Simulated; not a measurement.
# In2Te2S, r2SCAN: a self-consistent calculation at fixed positions

Program: an electronic-structure code (development build), plane waves with its own PAW datasets. The cell is a known structure type with other elements put in, at an estimated volume, with no exact symmetry. It was generated, and needn't be a real material.

## Input

Lengths are in Å, energies in eV and positions fractional. Keys for the starting density, mixing and convergence are left out.

```yaml
crystal:
  lattice:
    - [4.1721641, -0.02145072, 0.00685814]
    - [-2.10465852, 3.62493282, -0.01807473]
    - [-2.07625953, 1.17596711, 9.70513867]
  atoms:
    - { symbol: In, position: [0.126156, 0.907299, 0.32163] }
    - { symbol: In, position: [0.878963, 0.108678, 0.676974] }
    - { symbol: Te, position: [0.708449, 0.274719, 0.157905] }
    - { symbol: Te, position: [0.294966, 0.683672, 0.835732] }
    - { symbol: S, position: [0.506101, 0.492525, 0.503983] }
kpoints:
  mp_grid: { grid: [5, 5, 2], shift: [0.0, 0.5, 0.0] }
magnetization:
  spin_polarized: false
scf:
  occupations: { method: fermi_dirac }
  lower_state_search: "off"
hamiltonian:
  pseudopotentials: { kind: paw }
  xc: r2scan
basis:
  ecutwfc: 500
```

## Result

- Free energy: -26120.9988 eV per cell, -5224.1998 eV per atom (its zero depends on the PAW datasets)
- Energy extrapolated to zero smearing: -26120.9810 eV per cell
- Valence electrons: 64
- k-points at the start of the run: 26
- Spin: not polarised

Electrons near each atom are the smooth valence density's integral over a sphere (radii in Å: In 1.40, Te 1.40, S 1.32). The spheres may overlap, only waves up to 11 Å⁻¹ are summed, and the values aren't ionic charges.

| Atom | Electrons |
|---|---|
| In 1 | 11.27 |
| In 2 | 11.31 |
| Te 3 | 14.11 |
| Te 4 | 14.14 |
| S 5 | 5.20 |

Long-wave Fourier components of the smooth valence density, as its integral over the cell times exp(-iG·r), in electrons:

| h k l | d, Å | Re | Im |
|---|---|---|---|
| 0 0 1 | 9.713 | -0.22 | 0.41 |
| 0 0 2 | 4.857 | -19.3 | -0.78 |
| 1 -1 -1 | 3.599 | 10.6 | 0.63 |
| 0 1 0 | 3.590 | 4.37 | -1.64 |
| 1 0 0 | 3.570 | 3.04 | -0.01 |
| 1 -1 0 | 3.527 | -11.8 | 2.36 |
| 0 1 1 | 3.501 | -13.9 | -3.13 |
| 1 0 -1 | 3.494 | -11.7 | 0.46 |
| 0 1 -1 | 3.248 | 2.19 | 2.50 |
| 1 -1 -2 | 3.240 | 5.74 | -3.55 |
| 0 0 3 | 3.238 | -7.13 | -0.76 |
| 1 0 1 | 3.224 | 1.51 | 0.10 |
| 1 -1 1 | 3.090 | -34.6 | 1.83 |
| 1 0 -2 | 3.063 | -32.1 | 1.07 |

This state isn't known to be the ground state.
